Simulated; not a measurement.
# P2Ho2Ti2, a composed functional: a self-consistent calculation at fixed positions

Program: an electronic-structure code (development build), plane waves with its own PAW datasets. The cell is a known structure type with other elements put in, at an estimated volume. It was generated, and needn't be a real material.

## Input

Lengths are in Å, energies in eV and positions fractional. Keys for the starting density, mixing and convergence are left out.

```yaml
crystal:
  lattice:
    - [4.059441, 0.0, 0.0]
    - [0.0, 4.059441, 0.0]
    - [0.0, 0.0, 7.640647]
  atoms:
    - { symbol: P, position: [0.25, 0.25, 0.253] }
    - { symbol: P, position: [0.75, 0.75, 0.747] }
    - { symbol: Ho, position: [0.25, 0.25, 0.658] }
    - { symbol: Ho, position: [0.75, 0.75, 0.342] }
    - { symbol: Ti, position: [0.75, 0.25, 0.0] }
    - { symbol: Ti, position: [0.25, 0.75, 0.0] }
kpoints:
  mp_grid: { grid: [3, 3, 1], shift: [0, 0, 0] }
magnetization:
  spin_polarized: false
scf:
  occupations: { method: fermi_dirac }
hamiltonian:
  pseudopotentials: { kind: paw }
  xc:
    exchange: pbe
    correlation: pbe
    exx: { coeff: 0.324, omega: 0.119 }
basis:
  ecutwfc: 420
```

## Result

The hybrid ran on the mesh above. Its free energy and density were then corrected to a 5×5×3 mesh, by adding the change that a PBE run showed between the two meshes.

- Free energy: -29146.4815 eV per cell, -4857.7469 eV per atom (its zero depends on the PAW datasets)
- Valence electrons: 76
- Spin: not polarised

Electrons near each atom are the smooth valence density's integral over a sphere (radii in Å: P 1.39, Ho 1.40, Ti 1.40). The spheres may overlap, only waves up to 11 Å⁻¹ are summed, and the values aren't ionic charges.

| Atom | Electrons |
|---|---|
| P 1 | 4.57 |
| P 2 | 4.57 |
| Ho 3 | 18.74 |
| Ho 4 | 18.74 |
| Ti 5 | 10.75 |
| Ti 6 | 10.75 |

Long-wave Fourier components of the smooth valence density, as its integral over the cell times exp(-iG·r), in electrons:

| h k l | d, Å | Re | Im |
|---|---|---|---|
| 0 0 1 | 7.641 | 0.76 | 0.00 |
| 0 1 0 | 4.059 | 0.00 | -0.06 |
| 1 0 0 | 4.059 | 0.00 | 0.06 |
| 0 0 2 | 3.820 | -0.60 | 0.00 |
| 0 1 1 | 3.585 | 20.1 | 0.03 |
| 0 1 -1 | 3.585 | -20.1 | 0.03 |
| 1 0 1 | 3.585 | 20.1 | -0.03 |
| 1 0 -1 | 3.585 | -20.1 | -0.03 |
| 1 1 0 | 2.870 | -15.6 | 0.00 |
| 1 -1 0 | 2.870 | 15.5 | 0.00 |
| 0 1 2 | 2.782 | -22.9 | -0.01 |
| 0 1 -2 | 2.782 | 22.9 | -0.01 |
| 1 0 2 | 2.782 | -22.9 | 0.01 |
| 1 0 -2 | 2.782 | 22.9 | 0.01 |

A later search on this cell and these settings reached a lower state, so the state above isn't the ground state.
